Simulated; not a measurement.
# NdBi2O4Br, BLYP: a self-consistent calculation at fixed positions

Program: an electronic-structure code (development build), plane waves with its own PAW datasets. The cell is a slab in vacuum. It was generated, and needn't be a real material.

## Input

Lengths are in Å, energies in eV and positions fractional. Keys for the starting density, mixing and convergence are left out.

```yaml
crystal:
  lattice:
    - [3.952273, 0.0, 0.0]
    - [0.000183, -3.953079, 0.0]
    - [0.0, 0.0, 24.83835226]
  atoms:
    - { symbol: Nd, position: [0.984938, 0.984349, 0.65778728] }
    - { symbol: Bi, position: [0.483647, 0.47456, 0.55310371] }
    - { symbol: Bi, position: [0.492455, 0.497189, 0.38598975] }
    - { symbol: O, position: [0.006331, 0.496098, 0.59790804] }
    - { symbol: O, position: [0.486432, 0.013609, 0.59400449] }
    - { symbol: O, position: [0.018247, 0.489244, 0.34443732] }
    - { symbol: O, position: [0.505903, 0.027937, 0.34221272] }
    - { symbol: Br, position: [0.015136, 0.003137, 0.46885275] }
kpoints:
  mp_grid: { grid: [5, 5, 1], shift: [0.0, 0.0, 0.0] }
magnetization:
  spin_polarized: false
scf:
  occupations: { method: fermi_dirac }
  lower_state_search: "off"
hamiltonian:
  pseudopotentials: { kind: paw }
  xc: blyp
efield:
  axis: 3
  dipole_correction: true
basis:
  ecutwfc: 420
```

## Result

- Free energy: -37270.2904 eV per cell, -4658.7863 eV per atom (its zero depends on the PAW datasets)
- Energy extrapolated to zero smearing: -37269.9483 eV per cell
- Valence electrons: 75
- k-points at the start of the run: 13
- Spin: not polarised

Electrons near each atom are the smooth valence density's integral over a sphere (radii in Å: Nd 1.40, Bi 1.40, O 0.95, Br 1.40). The spheres may overlap, only waves up to 11 Å⁻¹ are summed, and the values aren't ionic charges.

| Atom | Electrons |
|---|---|
| Nd 1 | 11.48 |
| Bi 2 | 12.74 |
| Bi 3 | 12.74 |
| O 4 | 5.68 |
| O 5 | 5.70 |
| O 6 | 5.44 |
| O 7 | 5.42 |
| Br 8 | 6.07 |

Long-wave Fourier components of the smooth valence density, as its integral over the cell times exp(-iG·r), in electrons:

| h k l | d, Å | Re | Im |
|---|---|---|---|
| 0 0 1 | 24.838 | -55.9 | 2.06 |
| 0 0 2 | 12.419 | 13.6 | -4.42 |
| 0 0 3 | 8.280 | 21.1 | 7.93 |
| 0 0 4 | 6.210 | -28.9 | -12.0 |
| 0 0 5 | 4.968 | 14.6 | 13.8 |
| 0 0 6 | 4.140 | 2.10 | -10.4 |
| 0 1 0 | 3.953 | -6.80 | -2.76 |
| 1 0 0 | 3.952 | -6.82 | -2.09 |
| 0 1 1 | 3.904 | 6.71 | 11.7 |
| 0 1 -1 | 3.904 | 8.74 | -7.04 |
| 1 0 1 | 3.903 | 7.10 | 11.6 |
| 1 0 -1 | 3.903 | 8.47 | -7.63 |
| 0 1 2 | 3.767 | -7.59 | -11.0 |
| 0 1 -2 | 3.767 | -8.76 | 8.38 |

This state isn't known to be the ground state.
